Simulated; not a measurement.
# Sn2, r2SCAN: a self-consistent calculation at fixed positions

Program: an electronic-structure code (development build), plane waves with its own PAW datasets. The cell matches entry 7222459 of the Crystallography Open Database, at 1.048 times its volume per atom.

## Input

Lengths are in Å, energies in eV and positions fractional. Keys for the starting density, mixing and convergence are left out.

```yaml
crystal:
  lattice:
    - [0.0, 3.28453066, 3.28453066]
    - [3.28477447, 0.0, 3.28453066]
    - [3.28477447, 3.28453066, 0.0]
  atoms:
    - { symbol: Sn, position: [0.0, 0.0, 0.0] }
    - { symbol: Sn, position: [0.25, 0.25, 0.25] }
kpoints:
  mp_grid: { grid: [5, 5, 5], shift: [0.0, 0.0, 0.0] }
magnetization:
  spin_polarized: false
scf:
  occupations: { method: fermi_dirac, width: 0.0352 }
  lower_state_search: "off"
hamiltonian:
  pseudopotentials: { kind: paw }
  xc: r2scan
basis:
  ecutwfc: 500
```

## Result

- Free energy: -12077.2066 eV per cell, -6038.6033 eV per atom (its zero depends on the PAW datasets)
- Energy extrapolated to zero smearing: -12077.2056 eV per cell
- Valence electrons: 28
- k-points at the start of the run: 18
- Spin: not polarised

Electrons near each atom are the smooth valence density's integral over a sphere (radii in Å: Sn 1.40). The spheres may overlap, only waves up to 11 Å⁻¹ are summed, and the values aren't ionic charges.

| Atom | Electrons |
|---|---|
| Sn 1 | 12.28 |
| Sn 2 | 12.28 |

Long-wave Fourier components of the smooth valence density, as its integral over the cell times exp(-iG·r), in electrons:

| h k l | d, Å | Re | Im |
|---|---|---|---|
| 0 0 1 | 3.793 | 9.72 | -9.72 |
| 0 1 0 | 3.793 | 9.72 | -9.72 |
| 1 0 0 | 3.793 | 9.72 | -9.72 |
| 1 1 1 | 3.793 | 9.72 | 9.72 |
| 1 0 -1 | 2.323 | 12.6 | 0.00 |
| 1 1 2 | 2.323 | 12.6 | 0.00 |
| 1 2 1 | 2.323 | 12.6 | 0.00 |
| 1 -1 0 | 2.323 | 12.6 | 0.00 |
| 0 1 -1 | 2.322 | 12.6 | 0.00 |
| 2 1 1 | 2.322 | 12.6 | 0.00 |
| 0 1 2 | 1.981 | 5.09 | 5.09 |
| 0 2 1 | 1.981 | 5.09 | 5.09 |
| 1 -1 -1 | 1.981 | 5.09 | 5.09 |
| 1 2 2 | 1.981 | 5.09 | -5.09 |

This state isn't known to be the ground state.
